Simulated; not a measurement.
# Lu2O6B2, Hartree-Fock: a self-consistent calculation at fixed positions

Program: an electronic-structure code (development build), plane waves with its own PAW datasets. The cell is strained, with displaced atoms. It was generated, and needn't be a real material. It carries a charge of -1 e.

## Input

Lengths are in Å, energies in eV and positions fractional. Keys for the starting density, mixing and convergence are left out.

```yaml
crystal:
  lattice:
    - [2.50757, 4.209982, -0.007612]
    - [-2.419069, 4.158886, 0.007528]
    - [-2.465214, 1.369206, 5.422268]
  atoms:
    - { symbol: Lu, position: [0.003924, 0.014214, 0.005755] }
    - { symbol: Lu, position: [0.516878, 0.981358, 0.516474] }
    - { symbol: O, position: [0.986524, 0.768404, 0.767775] }
    - { symbol: O, position: [0.223368, 0.216468, 0.774914] }
    - { symbol: O, position: [0.529029, 0.493291, 0.764758] }
    - { symbol: O, position: [0.993804, 0.232095, 0.238201] }
    - { symbol: O, position: [0.771273, 0.766022, 0.24882] }
    - { symbol: O, position: [0.483046, 0.504329, 0.235739] }
    - { symbol: B, position: [0.262247, 0.500575, 0.742074] }
    - { symbol: B, position: [0.725364, 0.487087, 0.247337] }
kpoints:
  mp_grid: { grid: [3, 3, 2], shift: [0, 0, 0] }
magnetization:
  spin_polarized: false
scf:
  occupations: { method: fermi_dirac }
hamiltonian:
  pseudopotentials: { kind: paw }
  xc: hf
total_charge: -1
basis:
  ecutwfc: 420
```

## Result

The hybrid ran on the mesh above. Its free energy and density were then corrected to a 4×5×4 mesh, by adding the change that a PBE run showed between the two meshes.

- Free energy: -32877.7718 eV per cell, -3287.7772 eV per atom (its zero depends on the PAW datasets)
- Valence electrons: 93
- k-points at the start of the run: 10
- Spin: not polarised

Electrons near each atom are the smooth valence density's integral over a sphere (radii in Å: Lu 1.40, O 0.95, B 1.15). The spheres may overlap, only waves up to 11 Å⁻¹ are summed, and the values aren't ionic charges.

| Atom | Electrons |
|---|---|
| Lu 1 | 23.25 |
| Lu 2 | 22.82 |
| O 3 | 6.05 |
| O 4 | 6.09 |
| O 5 | 6.16 |
| O 6 | 6.15 |
| O 7 | 6.00 |
| O 8 | 6.29 |
| B 9 | 5.53 |
| B 10 | 6.57 |

Long-wave Fourier components of the smooth valence density, as the integral over the cell of the density times exp(-iG·r), in electrons:

| h k l | d, Å | Re | Im |
|---|---|---|---|
| 0 0 1 | 5.415 | 2.99 | 1.34 |
| 1 0 0 | 4.137 | 1.49 | 2.64 |
| 0 1 1 | 4.077 | -0.47 | -2.78 |
| 1 1 0 | 4.051 | 1.87 | -3.31 |
| 1 0 -1 | 3.798 | 27.0 | -0.55 |
| 0 1 0 | 3.727 | 27.3 | 0.50 |
| 1 1 1 | 3.719 | 29.0 | -5.56 |
| 1 0 1 | 2.939 | 43.5 | -4.70 |
| 0 1 2 | 2.929 | 42.0 | -3.81 |
| 1 1 -1 | 2.914 | 41.2 | 0.81 |
| 0 0 2 | 2.707 | 4.64 | -3.03 |
| 1 0 -2 | 2.595 | -2.07 | -2.52 |
| 1 1 2 | 2.566 | -2.22 | -0.20 |
| 0 1 -1 | 2.565 | -0.20 | -5.26 |

This state isn't known to be the ground state.
